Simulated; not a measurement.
# Fe3As3Hf3, r2SCAN: a self-consistent calculation at fixed positions

Program: an electronic-structure code (development build), plane waves with its own PAW datasets. The cell is a known structure type with other elements put in, then strained and with its atoms displaced. It was generated, and needn't be a real material.

## Input

Lengths are in Å, energies in eV and positions fractional. Keys for the starting density, mixing and convergence are left out.

```yaml
crystal:
  lattice:
    - [6.52612, -0.014218, 0.058969]
    - [-3.275373, 5.652627, -0.036291]
    - [0.033368, -0.004448, 3.728063]
  atoms:
    - { symbol: Fe, position: [0.28584, 0.044141, 0.024767] }
    - { symbol: Fe, position: [0.737288, 0.731279, 0.992173] }
    - { symbol: Fe, position: [0.007782, 0.24902, 0.970667] }
    - { symbol: As, position: [0.3398, 0.639389, 0.019052] }
    - { symbol: As, position: [0.653391, 0.292798, 0.96604] }
    - { symbol: As, position: [0.999219, 0.000596, 0.493406] }
    - { symbol: Hf, position: [0.601974, 0.989983, 0.482195] }
    - { symbol: Hf, position: [0.461529, 0.430825, 0.525507] }
    - { symbol: Hf, position: [0.984744, 0.58095, 0.502162] }
kpoints:
  mp_grid: { grid: [3, 3, 5], shift: [0.5, 0.0, 0.5] }
magnetization:
  spin_polarized: false
scf:
  occupations: { method: gaussian, width: 0.1582 }
  lower_state_search: "off"
hamiltonian:
  pseudopotentials: { kind: paw }
  xc: r2scan
basis:
  ecutwfc: 500
```

## Result

- Free energy: -75253.4763 eV per cell, -8361.4974 eV per atom (its zero depends on the PAW datasets)
- Energy extrapolated to zero smearing: -75253.4229 eV per cell
- Valence electrons: 171
- k-points at the start of the run: 23
- Spin: not polarised

Electrons near each atom are the smooth valence density's integral over a sphere (radii in Å: Fe 1.40, As 1.40, Hf 1.40). The spheres may overlap, only waves up to 11 Å⁻¹ are summed, and the values aren't ionic charges.

| Atom | Electrons |
|---|---|
| Fe 1 | 16.08 |
| Fe 2 | 16.09 |
| Fe 3 | 16.01 |
| As 4 | 14.64 |
| As 5 | 14.98 |
| As 6 | 14.57 |
| Hf 7 | 24.17 |
| Hf 8 | 24.25 |
| Hf 9 | 24.01 |

Long-wave Fourier components of the smooth valence density, as its integral over the cell times exp(-iG·r), in electrons:

| h k l | d, Å | Re | Im |
|---|---|---|---|
| 1 -1 0 | 5.660 | 2.95 | -0.61 |
| 0 1 0 | 5.646 | -4.32 | -3.80 |
| 1 0 0 | 5.639 | -9.11 | 9.75 |
| 0 0 1 | 3.728 | -9.64 | 2.81 |
| 1 -2 0 | 3.266 | 0.11 | 9.07 |
| 2 -1 0 | 3.263 | -7.97 | -7.78 |
| 1 1 0 | 3.254 | -4.93 | 8.69 |
| 1 -1 1 | 3.137 | 4.84 | 6.79 |
| 1 0 1 | 3.130 | -3.29 | -8.19 |
| 0 1 -1 | 3.114 | -1.26 | -0.41 |
| 0 1 1 | 3.107 | 9.47 | -14.1 |
| 1 -1 -1 | 3.090 | 3.07 | 0.18 |
| 1 0 -1 | 3.089 | 3.24 | -9.29 |
| 2 -2 0 | 2.830 | 13.0 | -3.93 |

This state isn't known to be the ground state.
